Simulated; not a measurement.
# Ca16O16, r2SCAN +U: a self-consistent calculation at fixed positions

Program: an electronic-structure code (development build), plane waves with its own PAW datasets. The cell is a crystal's, with a point defect. It was generated, and needn't be a real material.

## Input

Lengths are in Å, energies in eV and positions fractional. Keys for the starting density, mixing and convergence are left out.

```yaml
crystal:
  lattice:
    - [-4.86732337, 4.86732337, 4.86732337]
    - [4.86732337, -4.86732337, 4.86732337]
    - [4.86732337, 4.86732337, -4.86732337]
  atoms:
    - { symbol: Ca, position: [0.993711592, 0.993711592, 0.0] }
    - { symbol: Ca, position: [0.993711592, 0.25, 0.743711592] }
    - { symbol: Ca, position: [0.0, 0.5, 0.5] }
    - { symbol: Ca, position: [0.0, 0.75, 0.25] }
    - { symbol: Ca, position: [0.25, 0.993711592, 0.743711592] }
    - { symbol: Ca, position: [0.25, 0.25, 0.5] }
    - { symbol: Ca, position: [0.25, 0.506288408, 0.256288408] }
    - { symbol: Ca, position: [0.25, 0.75, 0.0] }
    - { symbol: Ca, position: [0.5, 0.0, 0.5] }
    - { symbol: Ca, position: [0.506288408, 0.25, 0.256288408] }
    - { symbol: Ca, position: [0.506288408, 0.506288408, 0.0] }
    - { symbol: Ca, position: [0.5, 0.75, 0.75] }
    - { symbol: Ca, position: [0.75, 0.0, 0.25] }
    - { symbol: Ca, position: [0.75, 0.25, 0.0] }
    - { symbol: Ca, position: [0.75, 0.5, 0.75] }
    - { symbol: Ca, position: [0.75, 0.75, 0.5] }
    - { symbol: O, position: [0.5, 0.5, 0.5] }
    - { symbol: O, position: [0.5, 0.75, 0.25] }
    - { symbol: O, position: [0.5, 0.0, 0.0] }
    - { symbol: O, position: [0.5, 0.25, 0.75] }
    - { symbol: O, position: [0.75, 0.5, 0.25] }
    - { symbol: O, position: [0.75, 0.75, 0.0] }
    - { symbol: O, position: [0.75, 0.0, 0.75] }
    - { symbol: O, position: [0.75, 0.25, 0.5] }
    - { symbol: O, position: [0.0, 0.5, 0.0] }
    - { symbol: O, position: [0.0, 0.75, 0.75] }
    - { symbol: O, position: [0.0, 0.0, 0.5] }
    - { symbol: O, position: [0.0, 0.25, 0.25] }
    - { symbol: O, position: [0.25, 0.5, 0.75] }
    - { symbol: O, position: [0.25, 0.75, 0.5] }
    - { symbol: O, position: [0.25, 0.0, 0.25] }
    - { symbol: O, position: [0.25, 0.25, 0.0], spin: 1.0 }
kpoints:
  mp_grid: { grid: [3, 3, 3], shift: [0.5, 0.5, 0.5] }
magnetization:
  spin_polarized: true
scf:
  occupations: { method: fermi_dirac, width: 0.0587 }
hamiltonian:
  pseudopotentials: { kind: paw }
  xc: r2scan
  hubbard:
    projectors: all-electron-ortho-atomic
    sites: [{ species: O, l: p, u_eff: 6.58 }]
basis:
  ecutwfc: 500
total_charge: 1
```

## Result

- Free energy: -38289.0588 eV per cell, -1196.5331 eV per atom (its zero depends on the PAW datasets)
- Energy extrapolated to zero smearing: -38289.0588 eV per cell
- Valence electrons: 255
- k-points at the start of the run: 14 (the crystal's symmetry wasn't imposed)
- Spin: collinear

Electrons near each atom are the smooth valence density's integral over a sphere (radii in Å: Ca 1.40, O 0.95). The spheres may overlap, only waves up to 11 Å⁻¹ are summed, and the values aren't ionic charges. The spin moments are the program's own, from other spheres that don't overlap.

| Atom | Electrons | Spin moment, μB |
|---|---|---|
| Ca 1 | 8.50 | 0.01 |
| Ca 2 | 8.51 | 0.00 |
| Ca 3 | 8.51 | 0.00 |
| Ca 4 | 8.51 | 0.00 |
| Ca 5 | 8.51 | 0.00 |
| Ca 6 | 8.51 | 0.00 |
| Ca 7 | 8.51 | 0.00 |
| Ca 8 | 8.51 | 0.00 |
| Ca 9 | 8.51 | 0.00 |
| Ca 10 | 8.51 | 0.00 |
| Ca 11 | 8.50 | 0.01 |
| Ca 12 | 8.51 | 0.00 |
| Ca 13 | 8.51 | 0.00 |
| Ca 14 | 8.51 | 0.00 |
| Ca 15 | 8.51 | 0.00 |
| Ca 16 | 8.51 | 0.00 |
| O 17 | 5.76 | 0.00 |
| O 18 | 5.76 | 0.00 |
| O 19 | 5.76 | 0.00 |
| O 20 | 5.76 | 0.00 |
| O 21 | 5.76 | 0.00 |
| O 22 | 5.77 | 0.01 |
| O 23 | 5.76 | 0.00 |
| O 24 | 5.77 | 0.00 |
| O 25 | 5.76 | 0.00 |
| O 26 | 5.76 | 0.00 |
| O 27 | 5.76 | 0.00 |
| O 28 | 5.76 | 0.00 |
| O 29 | 5.76 | 0.00 |
| O 30 | 5.77 | 0.00 |
| O 31 | 5.76 | 0.00 |
| O 32 | 5.49 | 0.89 |

Long-wave Fourier components of the smooth valence density, as its integral over the cell times exp(-iG·r), in electrons:

| h k l | d, Å | Re | Im |
|---|---|---|---|
| 0 0 1 | 6.883 | -1.71 | 0.00 |
| 0 1 0 | 6.883 | 0.00 | 1.67 |
| 0 1 -1 | 6.883 | 0.00 | 1.67 |
| 1 0 0 | 6.883 | 0.00 | 1.67 |
| 1 0 -1 | 6.883 | 0.00 | 1.67 |
| 1 -1 0 | 6.883 | -1.71 | 0.00 |
| 1 1 -1 | 4.867 | 0.32 | 0.00 |
| 1 -1 1 | 4.867 | -0.48 | 0.00 |
| 1 -1 -1 | 4.867 | -0.48 | 0.00 |
| 0 1 1 | 3.974 | 0.00 | 1.42 |
| 0 1 -2 | 3.974 | 0.00 | 1.42 |
| 0 2 -1 | 3.974 | 1.34 | 0.00 |
| 1 0 1 | 3.974 | 0.00 | 1.42 |
| 1 0 -2 | 3.974 | 0.00 | 1.42 |

This state isn't known to be the ground state.
